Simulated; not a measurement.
# Sc3GeB, r2SCAN: a self-consistent calculation at fixed positions

Program: an electronic-structure code (development build), plane waves with its own PAW datasets. The cell is a known structure type with other elements put in, at an estimated volume, with no exact symmetry. It was generated, and needn't be a real material.

## Input

Lengths are in Å, energies in eV and positions fractional. Keys for the starting density, mixing and convergence are left out.

```yaml
crystal:
  lattice:
    - [4.48563111, -0.08995931, 0.02406407]
    - [-0.08995931, 4.36901916, -0.09014779]
    - [0.02406407, -0.09014779, 4.44821415]
  atoms:
    - { symbol: Sc, position: [0.991228, 0.478334, 0.474196] }
    - { symbol: Sc, position: [0.515216, 0.008825, 0.48514] }
    - { symbol: Sc, position: [0.477067, 0.504471, 0.037824] }
    - { symbol: Ge, position: [0.007293, 0.965437, 0.987154] }
    - { symbol: B, position: [0.505132, 0.522325, 0.505532] }
kpoints:
  mp_grid: { grid: [4, 4, 4], shift: [0.0, 0.0, 0.5] }
magnetization:
  spin_polarized: false
scf:
  occupations: { method: gaussian, width: 0.0314 }
  lower_state_search: "off"
hamiltonian:
  pseudopotentials: { kind: paw }
  xc: r2scan
basis:
  ecutwfc: 500
```

## Result

- Free energy: -10883.4058 eV per cell, -2176.6812 eV per atom (its zero depends on the PAW datasets)
- Energy extrapolated to zero smearing: -10883.4057 eV per cell
- Valence electrons: 50
- k-points at the start of the run: 32
- Spin: not polarised

Electrons near each atom are the smooth valence density's integral over a sphere (radii in Å: Sc 1.40, Ge 1.40, B 1.15). The spheres may overlap, only waves up to 11 Å⁻¹ are summed, and the values aren't ionic charges.

| Atom | Electrons |
|---|---|
| Sc 1 | 9.77 |
| Sc 2 | 9.84 |
| Sc 3 | 9.81 |
| Ge 4 | 12.94 |
| B 5 | 3.26 |

Long-wave Fourier components of the smooth valence density, as its integral over the cell times exp(-iG·r), in electrons:

| h k l | d, Å | Re | Im |
|---|---|---|---|
| 1 0 0 | 4.483 | 1.11 | -0.40 |
| 0 0 1 | 4.445 | 0.91 | -3.07 |
| 0 1 0 | 4.364 | 0.86 | 1.51 |
| 1 -1 0 | 3.192 | 4.85 | -0.52 |
| 0 1 -1 | 3.179 | 5.36 | 0.57 |
| 1 0 1 | 3.172 | 5.42 | -0.54 |
| 1 0 -1 | 3.142 | 5.54 | -4.28 |
| 1 1 0 | 3.066 | 5.11 | 1.87 |
| 0 1 1 | 3.053 | 4.59 | 5.95 |
| 1 -1 1 | 2.639 | 24.4 | -1.34 |
| 1 1 -1 | 2.550 | 23.4 | 1.70 |
| 1 -1 -1 | 2.549 | 22.7 | -2.91 |
| 1 1 1 | 2.498 | 22.9 | 3.22 |
| 2 0 0 | 2.241 | 22.5 | 0.15 |

This state isn't known to be the ground state.
